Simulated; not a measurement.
# PdSr2O3, PBE with spin-orbit coupling: a self-consistent calculation at fixed positions

Program: an electronic-structure code (development build), plane waves with its own PAW datasets. The cell matches entry 2242784 of the Crystallography Open Database, at 1.004 times its volume per atom.

## Input

Lengths are in Å, energies in eV and positions fractional. Keys for the starting density, mixing and convergence are left out.

```yaml
crystal:
  lattice:
    - [0.0, 3.987641, 0.0]
    - [3.539029, 0.0, 0.0]
    - [1.769515, 1.993821, -6.429473]
  atoms:
    - { symbol: Pd, position: [0.5, 0.0, 0.0] }
    - { symbol: Sr, position: [0.14752, 0.64752, 0.70496] }
    - { symbol: Sr, position: [0.85248, 0.35248, 0.29504] }
    - { symbol: O, position: [0.34021, 0.84021, 0.31958] }
    - { symbol: O, position: [0.65979, 0.15979, 0.68042] }
    - { symbol: O, position: [0.0, 0.0, 0.0] }
kpoints:
  mp_grid: { grid: [5, 5, 3], shift: [0.0, 0.0, 0.5] }
magnetization:
  noncollinear: true
  spin_orbit: true
scf:
  occupations: { method: fermi_dirac, width: 0.1102 }
hamiltonian:
  pseudopotentials: { kind: paw_fr }
  xc: pbe
basis:
  ecutwfc: 420
```

## Result

- Free energy: -15771.7711 eV per cell, -2628.6285 eV per atom (its zero depends on the PAW datasets)
- Energy extrapolated to zero smearing: -15771.7525 eV per cell
- Valence electrons: 56
- k-points at the start of the run: 38
- Spin: spinor wavefunctions, with every site's spin moment under 0.01 μB

Electrons near each atom are the smooth valence density's integral over a sphere (radii in Å: Pd 1.40, Sr 1.40, O 0.95). The spheres may overlap, only waves up to 11 Å⁻¹ are summed, and the values aren't ionic charges.

| Atom | Electrons |
|---|---|
| Pd 1 | 17.65 |
| Sr 2 | 8.12 |
| Sr 3 | 8.12 |
| O 4 | 5.63 |
| O 5 | 5.63 |
| O 6 | 5.72 |

Long-wave Fourier components of the smooth valence density, as its integral over the cell times exp(-iG·r), in electrons:

| h k l | d, Å | Re | Im |
|---|---|---|---|
| 0 0 1 | 6.429 | 12.5 | 0.00 |
| 1 0 0 | 3.809 | -6.78 | 0.00 |
| 1 0 1 | 3.809 | -6.78 | 0.00 |
| 0 1 0 | 3.412 | 16.2 | 0.00 |
| 0 1 1 | 3.412 | 16.2 | 0.00 |
| 0 0 2 | 3.215 | 2.24 | 0.00 |
| 1 0 2 | 2.920 | -6.52 | 0.00 |
| 1 0 -1 | 2.920 | -6.52 | 0.00 |
| 0 1 2 | 2.729 | 14.1 | 0.00 |
| 0 1 -1 | 2.729 | 14.1 | 0.00 |
| 1 1 1 | 2.647 | -22.4 | 0.00 |
| 1 -1 0 | 2.647 | -22.4 | 0.00 |
| 1 1 2 | 2.448 | -0.45 | 0.00 |
| 1 1 0 | 2.448 | -0.45 | 0.00 |

This state isn't known to be the ground state.
